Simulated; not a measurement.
# Ca6N2Tl3, LDA: a self-consistent calculation at fixed positions

Program: an electronic-structure code (development build), plane waves with its own PAW datasets. The cell is a crystal's, with a point defect. It was generated, and needn't be a real material.

## Input

Lengths are in Å, energies in eV and positions fractional. Keys for the starting density, mixing and convergence are left out.

```yaml
crystal:
  lattice:
    - [4.929591, -0.043784, -0.105105]
    - [2.575418, -12.185951, 0.23905]
    - [0.104676, 0.114943, -4.763348]
  atoms:
    - { symbol: Ca, position: [0.975941, 0.00759, 0.985153] }
    - { symbol: "N", position: [0.112806, 0.796684, 0.979754] }
    - { symbol: "N", position: [0.896218, 0.202744, 0.001988] }
    - { symbol: Ca, position: [0.399294, 0.191321, 0.009087] }
    - { symbol: Ca, position: [0.603253, 0.807022, 0.023066] }
    - { symbol: Ca, position: [0.823536, 0.396505, 0.996972] }
    - { symbol: Tl, position: [0.265078, 0.413862, 0.526222] }
    - { symbol: Tl, position: [0.68993, 0.578277, 0.497605] }
    - { symbol: Tl, position: [0.497746, 0.998801, 0.468178] }
    - { symbol: Ca, position: [0.097318, 0.797524, 0.4934] }
    - { symbol: Ca, position: [0.909719, 0.210986, 0.48133] }
kpoints:
  mp_grid: { grid: [4, 2, 4], shift: [0.5, 0.0, 0.0] }
magnetization:
  spin_polarized: false
scf:
  occupations: { method: fermi_dirac }
  lower_state_search: "off"
hamiltonian:
  pseudopotentials: { kind: paw }
  xc: lda
basis:
  ecutwfc: 420
```

## Result

- Free energy: -44829.1222 eV per cell, -4075.3747 eV per atom (its zero depends on the PAW datasets)
- Energy extrapolated to zero smearing: -44828.9957 eV per cell
- Valence electrons: 109
- k-points at the start of the run: 16
- Spin: not polarised

Electrons near each atom are the smooth valence density's integral over a sphere (radii in Å: Ca 1.40, N 1.02, Tl 1.40). The spheres may overlap, only waves up to 11 Å⁻¹ are summed, and the values aren't ionic charges.

| Atom | Electrons |
|---|---|
| Ca 1 | 8.56 |
| N 2 | 4.61 |
| N 3 | 4.75 |
| Ca 4 | 8.55 |
| Ca 5 | 8.52 |
| Ca 6 | 8.53 |
| Tl 7 | 11.34 |
| Tl 8 | 11.28 |
| Tl 9 | 11.41 |
| Ca 10 | 8.56 |
| Ca 11 | 8.62 |

Long-wave Fourier components of the smooth valence density, as its integral over the cell times exp(-iG·r), in electrons:

| h k l | d, Å | Re | Im |
|---|---|---|---|
| 0 1 0 | 12.152 | 7.54 | -6.74 |
| 0 2 0 | 6.076 | -1.85 | 8.58 |
| 1 1 0 | 4.846 | -0.21 | -8.38 |
| 1 0 0 | 4.809 | 3.84 | 6.55 |
| 0 0 1 | 4.756 | -5.30 | -1.85 |
| 0 1 -1 | 4.504 | 12.0 | -1.15 |
| 0 1 1 | 4.357 | 12.7 | -7.53 |
| 1 2 0 | 4.246 | -0.33 | 7.86 |
| 1 -1 0 | 4.173 | -0.11 | -0.19 |
| 0 3 0 | 4.051 | -11.0 | -6.61 |
| 0 2 -1 | 3.837 | -12.8 | 3.40 |
| 0 2 1 | 3.660 | -15.3 | 5.33 |
| 1 3 0 | 3.494 | -18.4 | -2.48 |
| 1 0 1 | 3.474 | 8.44 | 9.80 |

This state isn't known to be the ground state.
